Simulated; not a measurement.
# O6Sr2CuSe, PBE: a self-consistent calculation at fixed positions

Program: an electronic-structure code (development build), plane waves with its own PAW datasets. The cell is a known structure type with other elements put in, then strained and with its atoms displaced. It was generated, and needn't be a real material.

## Input

Lengths are in Å, energies in eV and positions fractional. Keys for the starting density, mixing and convergence are left out.

```yaml
crystal:
  lattice:
    - [-0.023677, 5.474014, 0.007896]
    - [5.455305, -0.023677, -0.011543]
    - [2.724812, 2.719014, -4.278625]
  atoms:
    - { symbol: O, position: [0.226067, 0.290279, 0.98017] }
    - { symbol: O, position: [0.338695, 0.763666, 0.991752] }
    - { symbol: O, position: [0.712511, 0.686618, 0.063838] }
    - { symbol: O, position: [0.691843, 0.182384, 0.045797] }
    - { symbol: O, position: [0.255518, 0.238604, 0.473444] }
    - { symbol: O, position: [0.725718, 0.720822, 0.53958] }
    - { symbol: Sr, position: [0.747924, 0.266955, 0.478122] }
    - { symbol: Sr, position: [0.257705, 0.739228, 0.507131] }
    - { symbol: Cu, position: [0.017456, 0.969354, 0.01056] }
    - { symbol: Se, position: [0.479569, 0.494096, 0.050434] }
kpoints:
  mp_grid: { grid: [4, 4, 4], shift: [0.0, 0.0, 0.0] }
magnetization:
  spin_polarized: false
scf:
  occupations: { method: gaussian, width: 0.1401 }
  lower_state_search: "off"
hamiltonian:
  pseudopotentials: { kind: paw }
  xc: pbe
basis:
  ecutwfc: 420
```

## Result

- Free energy: -22586.3103 eV per cell, -2258.6310 eV per atom (its zero depends on the PAW datasets)
- Energy extrapolated to zero smearing: -22586.2872 eV per cell
- Valence electrons: 91
- k-points at the start of the run: 36
- Spin: not polarised

Electrons near each atom are the smooth valence density's integral over a sphere (radii in Å: O 0.95, Sr 1.40, Cu 1.40, Se 1.40). The spheres may overlap, only waves up to 11 Å⁻¹ are summed, and the values aren't ionic charges.

| Atom | Electrons |
|---|---|
| O 1 | 5.58 |
| O 2 | 5.87 |
| O 3 | 5.83 |
| O 4 | 5.55 |
| O 5 | 5.69 |
| O 6 | 5.54 |
| Sr 7 | 8.04 |
| Sr 8 | 8.05 |
| Cu 9 | 18.57 |
| Se 10 | 17.07 |

Long-wave Fourier components of the smooth valence density, as its integral over the cell times exp(-iG·r), in electrons:

| h k l | d, Å | Re | Im |
|---|---|---|---|
| 1 0 0 | 4.617 | -3.01 | -3.05 |
| 0 1 1 | 4.608 | 2.62 | 5.42 |
| 1 0 1 | 4.605 | 3.40 | 0.30 |
| 0 1 0 | 4.591 | 0.84 | 2.80 |
| 0 0 1 | 4.277 | 25.3 | -7.81 |
| 1 -1 0 | 3.881 | 25.5 | -0.55 |
| 1 1 1 | 3.847 | 24.4 | -1.85 |
| 1 -1 -1 | 2.881 | 23.9 | 4.01 |
| 1 -1 1 | 2.867 | 22.5 | -2.92 |
| 1 1 2 | 2.862 | 22.9 | -6.93 |
| 1 1 0 | 2.859 | 23.1 | -0.76 |
| 2 0 1 | 2.737 | 25.9 | -3.96 |
| 0 2 1 | 2.728 | 23.6 | 2.02 |
| 1 0 -1 | 2.532 | -0.24 | -5.25 |

This state isn't known to be the ground state.
